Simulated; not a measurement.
# InZr3, PBEsol with spin-orbit coupling: a self-consistent calculation at fixed positions

Program: an electronic-structure code (development build), plane waves with its own PAW datasets. The cell is a known structure type with other elements put in, at an estimated volume, with no exact symmetry. It was generated, and needn't be a real material.

## Input

Lengths are in Å, energies in eV and positions fractional. Keys for the starting density, mixing and convergence are left out.

```yaml
crystal:
  lattice:
    - [4.18862155, -0.01974859, 0.08999648]
    - [-0.01974859, 4.44716031, 0.04460959]
    - [0.08999648, 0.04460959, 4.35551712]
  atoms:
    - { symbol: In, position: [0.968474, 0.95362, 0.031647] }
    - { symbol: Zr, position: [0.011625, 0.529725, 0.535933] }
    - { symbol: Zr, position: [0.462221, 0.004279, 0.518743] }
    - { symbol: Zr, position: [0.516507, 0.508955, 0.018783] }
kpoints:
  mp_grid: { grid: [4, 4, 4], shift: [0.5, 0.5, 0.0] }
magnetization:
  noncollinear: true
  spin_orbit: true
scf:
  occupations: { method: fermi_dirac, width: 0.0147 }
hamiltonian:
  pseudopotentials: { kind: paw_fr }
  xc: pbesol
basis:
  ecutwfc: 420
```

## Result

- Free energy: -17916.0974 eV per cell, -4479.0243 eV per atom (its zero depends on the PAW datasets)
- Energy extrapolated to zero smearing: -17916.0959 eV per cell
- Valence electrons: 49
- k-points at the start of the run: 32
- Spin: spinor wavefunctions, with every site's spin moment under 0.01 μB

Electrons near each atom are the smooth valence density's integral over a sphere (radii in Å: In 1.40, Zr 1.40). The spheres may overlap, only waves up to 11 Å⁻¹ are summed, and the values aren't ionic charges.

| Atom | Electrons |
|---|---|
| In 1 | 11.87 |
| Zr 2 | 10.29 |
| Zr 3 | 10.23 |
| Zr 4 | 10.25 |

Long-wave Fourier components of the smooth valence density, as its integral over the cell times exp(-iG·r), in electrons:

| h k l | d, Å | Re | Im |
|---|---|---|---|
| 0 1 0 | 4.446 | 1.15 | 4.75 |
| 0 0 1 | 4.352 | 1.45 | -0.06 |
| 1 0 0 | 4.186 | 1.52 | 0.23 |
| 0 1 1 | 3.143 | 1.28 | 0.17 |
| 1 0 1 | 3.083 | 2.07 | 3.87 |
| 0 1 -1 | 3.079 | 0.80 | 2.96 |
| 1 -1 0 | 3.063 | 1.90 | -3.25 |
| 1 1 0 | 3.033 | 1.05 | 2.92 |
| 1 0 -1 | 2.955 | 0.81 | 3.95 |
| 1 1 1 | 2.542 | 19.6 | -1.26 |
| 1 -1 1 | 2.525 | 20.1 | -2.44 |
| 1 -1 -1 | 2.485 | 19.3 | 4.21 |
| 1 1 -1 | 2.438 | 17.8 | 4.95 |
| 0 2 0 | 2.223 | 15.7 | 0.92 |

This state isn't known to be the ground state.
